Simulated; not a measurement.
# TiO3Ba, a composed functional: a self-consistent calculation at fixed positions

Program: an electronic-structure code (development build), plane waves with its own PAW datasets. The cell matches entry 1525437 of the Crystallography Open Database, at 0.988 times its volume per atom.

## Input

Lengths are in Å, energies in eV and positions fractional. Keys for the starting density, mixing and convergence are left out.

```yaml
crystal:
  lattice:
    - [3.97496576, 0.0, 0.0]
    - [0.0, 3.97496576, 0.0]
    - [0.0, 0.0, 4.00832699]
  atoms:
    - { symbol: Ti, position: [0.5, 0.5, 0.51], spin: 1.0 }
    - { symbol: O, position: [0.5, 0.0, 0.479], spin: 0.0 }
    - { symbol: O, position: [0.0, 0.5, 0.479], spin: 0.0 }
    - { symbol: O, position: [0.5, 0.5, 0.978], spin: 0.0 }
    - { symbol: Ba, position: [0.0, 0.0, 0.0], spin: 0.0 }
kpoints:
  mp_grid: { grid: [3, 3, 3], shift: [0, 0, 0] }
magnetization:
  spin_polarized: true
scf:
  occupations: { method: fermi_dirac }
hamiltonian:
  pseudopotentials: { kind: paw }
  xc:
    exchange: hjs_pbesol
    correlation: pbesol
    exx: { coeff: 0.211, omega: 0.233 }
basis:
  ecutwfc: 420
```

## Result

The hybrid ran on the mesh above. Its free energy and density were then corrected to a 5×5×5 mesh, by adding the change that a PBEsol run showed between the two meshes.

- Free energy: -10061.7505 eV per cell, -2012.3501 eV per atom (its zero depends on the PAW datasets)
- Valence electrons: 40
- k-points at the start of the run: 6
- Spin: collinear, with every site's spin moment under 0.01 μB

Electrons near each atom are the smooth valence density's integral over a sphere (radii in Å: Ti 1.40, O 0.95, Ba 1.40). The spheres may overlap, only waves up to 11 Å⁻¹ are summed, and the values aren't ionic charges.

| Atom | Electrons |
|---|---|
| Ti 1 | 11.76 |
| O 2 | 5.73 |
| O 3 | 5.73 |
| O 4 | 5.74 |
| Ba 5 | 7.44 |

Long-wave Fourier components of the smooth valence density, as its integral over the cell times exp(-iG·r), in electrons:

| h k l | d, Å | Re | Im |
|---|---|---|---|
| 0 0 1 | 4.008 | -8.44 | -0.09 |
| 0 1 0 | 3.975 | -8.47 | 0.00 |
| 1 0 0 | 3.975 | -8.47 | 0.00 |
| 0 1 1 | 2.822 | 5.47 | -1.05 |
| 0 1 -1 | 2.822 | 5.47 | 1.05 |
| 1 0 1 | 2.822 | 5.47 | -1.05 |
| 1 0 -1 | 2.822 | 5.47 | 1.05 |
| 1 1 0 | 2.811 | 5.39 | 0.00 |
| 1 -1 0 | 2.811 | 5.39 | 0.00 |
| 1 1 1 | 2.301 | 6.96 | 1.83 |
| 1 1 -1 | 2.301 | 6.96 | -1.83 |
| 1 -1 1 | 2.301 | 6.96 | 1.83 |
| 1 -1 -1 | 2.301 | 6.96 | -1.83 |
| 0 0 2 | 2.004 | 14.4 | 1.86 |

This state isn't known to be the ground state.
